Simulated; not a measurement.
# SiPbLa2Se2, PBEsol: a self-consistent calculation at fixed positions

Program: an electronic-structure code (development build), plane waves with its own PAW datasets. The cell is a stack of two films. It was generated, and needn't be a real material.

## Input

Lengths are in Å, energies in eV and positions fractional. Keys for the starting density, mixing and convergence are left out.

```yaml
crystal:
  lattice:
    - [4.326543, -0.004617, -0.026699]
    - [2.16727, -3.677094, -0.027647]
    - [-0.065925, 0.040764, 10.697978]
  atoms:
    - { symbol: Si, position: [0.76258, 0.603683, 0.126853] }
    - { symbol: Pb, position: [0.104884, 0.933487, 0.20771] }
    - { symbol: La, position: [0.34014, 0.5642, 0.58638] }
    - { symbol: La, position: [0.629731, 0.929865, 0.906604] }
    - { symbol: Se, position: [0.64124, 0.922463, 0.428903] }
    - { symbol: Se, position: [0.968213, 0.277183, 0.736835] }
kpoints:
  mp_grid: { grid: [5, 5, 2], shift: [0.0, 0.0, 0.5] }
magnetization:
  spin_polarized: false
scf:
  occupations: { method: gaussian, width: 0.2171 }
  lower_state_search: "off"
hamiltonian:
  pseudopotentials: { kind: paw }
  xc: pbesol
basis:
  ecutwfc: 420
```

## Result

- Free energy: -35552.5869 eV per cell, -5925.4312 eV per atom (its zero depends on the PAW datasets)
- Energy extrapolated to zero smearing: -35552.5421 eV per cell
- Valence electrons: 72
- k-points at the start of the run: 25
- Spin: not polarised

Electrons near each atom are the smooth valence density's integral over a sphere (radii in Å: Si 1.40, Pb 1.40, La 1.40, Se 1.40). The spheres may overlap, only waves up to 11 Å⁻¹ are summed, and the values aren't ionic charges.

| Atom | Electrons |
|---|---|
| Si 1 | 3.38 |
| Pb 2 | 12.15 |
| La 3 | 8.25 |
| La 4 | 8.27 |
| Se 5 | 15.04 |
| Se 6 | 15.19 |

Long-wave Fourier components of the smooth valence density, as its integral over the cell times exp(-iG·r), in electrons:

| h k l | d, Å | Re | Im |
|---|---|---|---|
| 0 0 1 | 10.697 | -9.47 | 4.04 |
| 0 0 2 | 5.349 | -8.10 | 0.53 |
| 1 1 0 | 3.732 | -4.02 | -5.96 |
| 1 0 0 | 3.725 | 4.90 | 7.66 |
| 0 1 0 | 3.675 | 15.4 | 2.76 |
| 0 0 3 | 3.566 | -7.88 | -8.28 |
| 1 1 -1 | 3.539 | -4.74 | -2.87 |
| 1 0 -1 | 3.525 | 9.41 | -7.02 |
| 1 0 1 | 3.510 | 5.00 | 2.79 |
| 1 1 1 | 3.508 | 12.5 | -8.26 |
| 0 1 -1 | 3.484 | -16.4 | 10.8 |
| 0 1 1 | 3.467 | 15.4 | -15.4 |
| 1 1 -2 | 3.082 | -6.87 | 34.5 |
| 1 0 -2 | 3.066 | -9.02 | 17.9 |

This state isn't known to be the ground state.
